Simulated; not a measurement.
# CsEr2CoO5, a composed functional: a self-consistent calculation at fixed positions

Program: an electronic-structure code (development build), plane waves with its own PAW datasets. The cell is a known structure type with other elements put in, at an estimated volume. It was generated, and needn't be a real material.

## Input

Lengths are in Å, energies in eV and positions fractional. Keys for the starting density, mixing and convergence are left out.

```yaml
crystal:
  lattice:
    - [0.0, 5.88629938, 0.0]
    - [3.80926261, 0.0, 0.0]
    - [1.9046313, 2.94314969, -5.82560077]
  atoms:
    - { symbol: Cs, position: [0.0, 0.0, 0.0] }
    - { symbol: Er, position: [0.7038, 0.2038, 0.5924] }
    - { symbol: Er, position: [0.2962, 0.7962, 0.4076] }
    - { symbol: Co, position: [0.5, 0.5, 0.0] }
    - { symbol: O, position: [0.5, 0.0, 0.0] }
    - { symbol: O, position: [0.107, 0.348, 0.304] }
    - { symbol: O, position: [0.589, 0.348, 0.304] }
    - { symbol: O, position: [0.893, 0.652, 0.696] }
    - { symbol: O, position: [0.411, 0.652, 0.696] }
kpoints:
  mp_grid: { grid: [4, 5, 3], shift: [0.0, 0.0, 0.5] }
magnetization:
  spin_polarized: false
scf:
  occupations: { method: fermi_dirac }
  lower_state_search: "off"
hamiltonian:
  pseudopotentials: { kind: paw }
  xc: { exchange: { slater: 0.68, rpbe: 0.32 }, correlation: lyp }
basis:
  ecutwfc: 420
```

## Result

- Free energy: -37108.5768 eV per cell, -4123.1752 eV per atom (its zero depends on the PAW datasets)
- Energy extrapolated to zero smearing: -37107.9498 eV per cell
- Valence electrons: 100
- k-points at the start of the run: 31
- Spin: not polarised

Electrons near each atom are the smooth valence density's integral over a sphere (radii in Å: Cs 1.40, Er 1.40, Co 1.39, O 0.95). The spheres may overlap, only waves up to 11 Å⁻¹ are summed, and the values aren't ionic charges.

| Atom | Electrons |
|---|---|
| Cs 1 | 6.75 |
| Er 2 | 20.02 |
| Er 3 | 20.02 |
| Co 4 | 16.75 |
| O 5 | 5.65 |
| O 6 | 5.55 |
| O 7 | 5.55 |
| O 8 | 5.55 |
| O 9 | 5.55 |

Long-wave Fourier components of the smooth valence density, as its integral over the cell times exp(-iG·r), in electrons:

| h k l | d, Å | Re | Im |
|---|---|---|---|
| 0 0 1 | 5.826 | -12.0 | 0.00 |
| 1 0 0 | 5.254 | -25.8 | 0.00 |
| 1 0 1 | 5.254 | -25.8 | 0.00 |
| 0 1 0 | 3.621 | -6.73 | 0.00 |
| 0 1 1 | 3.621 | -6.73 | 0.00 |
| 1 0 2 | 3.242 | 10.2 | 0.00 |
| 1 0 -1 | 3.242 | 10.2 | 0.00 |
| 1 1 1 | 3.198 | -17.6 | 0.00 |
| 1 -1 0 | 3.198 | -17.6 | 0.00 |
| 2 0 1 | 2.943 | 30.5 | 0.00 |
| 0 0 2 | 2.913 | 17.0 | 0.00 |
| 1 1 0 | 2.803 | 33.1 | 0.00 |
| 1 1 2 | 2.803 | 33.1 | 0.00 |
| 1 -1 1 | 2.803 | 33.1 | 0.00 |

This state isn't known to be the ground state.
